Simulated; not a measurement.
# RhF6Sr, a composed functional: a self-consistent calculation at fixed positions

Program: an electronic-structure code (development build), plane waves with its own PAW datasets. The cell is disordered. It was generated, and needn't be a real material.

## Input

Lengths are in Å, energies in eV and positions fractional. Keys for the starting density, mixing and convergence are left out.

```yaml
crystal:
  lattice:
    - [4.325214, 0.21279, -0.847975]
    - [-0.240022, 5.564546, 1.348651]
    - [0.063232, -0.151415, 4.911532]
  atoms:
    - { symbol: Rh, position: [0.920236, 0.471309, 0.583805] }
    - { symbol: F, position: [0.450374, 0.476216, 0.945223] }
    - { symbol: F, position: [0.265013, 0.545548, 0.231224] }
    - { symbol: F, position: [0.872566, 0.449557, 0.080541] }
    - { symbol: F, position: [0.90675, 0.126608, 0.237322] }
    - { symbol: F, position: [0.611864, 0.731345, 0.172569] }
    - { symbol: F, position: [0.025967, 0.742965, 0.922648] }
    - { symbol: Sr, position: [0.470122, 0.961998, 0.595582] }
kpoints:
  mp_grid: { grid: [4, 3, 4], shift: [0.0, 0.5, 0.5] }
magnetization:
  spin_polarized: false
scf:
  occupations: { method: fermi_dirac }
  lower_state_search: "off"
hamiltonian:
  pseudopotentials: { kind: paw }
  xc:
    exchange: { pbe: { weight: 1.0, kappa: 0.626, mu: 0.2247 } }
    correlation: lda
basis:
  ecutwfc: 420
```

## Result

- Free energy: -14929.3364 eV per cell, -1866.1671 eV per atom (its zero depends on the PAW datasets)
- Energy extrapolated to zero smearing: -14929.1211 eV per cell
- Valence electrons: 69
- k-points at the start of the run: 24
- Spin: not polarised

Electrons near each atom are the smooth valence density's integral over a sphere (radii in Å: Rh 1.40, F 0.96, Sr 1.40). The spheres may overlap, only waves up to 11 Å⁻¹ are summed, and the values aren't ionic charges.

| Atom | Electrons |
|---|---|
| Rh 1 | 15.54 |
| F 2 | 6.56 |
| F 3 | 6.55 |
| F 4 | 6.53 |
| F 5 | 6.59 |
| F 6 | 6.59 |
| F 7 | 6.62 |
| Sr 8 | 7.86 |

Long-wave Fourier components of the smooth valence density, as its integral over the cell times exp(-iG·r), in electrons:

| h k l | d, Å | Re | Im |
|---|---|---|---|
| 0 1 0 | 5.609 | -22.4 | 6.43 |
| 0 0 1 | 4.734 | 3.91 | -5.50 |
| 1 0 0 | 4.340 | 9.80 | 8.06 |
| 0 1 1 | 4.040 | -5.93 | 6.00 |
| 1 0 -1 | 3.524 | -4.68 | -2.43 |
| 1 -1 0 | 3.437 | -12.6 | 4.57 |
| 1 1 0 | 3.428 | -5.85 | -6.95 |
| 0 1 -1 | 3.305 | -4.61 | 6.48 |
| 1 -1 -1 | 3.212 | -1.91 | 7.55 |
| 1 0 1 | 2.950 | -1.27 | -0.68 |
| 0 2 0 | 2.805 | 16.1 | 0.50 |
| 1 1 -1 | 2.799 | 13.6 | 15.6 |
| 1 1 1 | 2.755 | 10.6 | 0.56 |
| 0 2 1 | 2.659 | -19.4 | 2.10 |

This state isn't known to be the ground state.
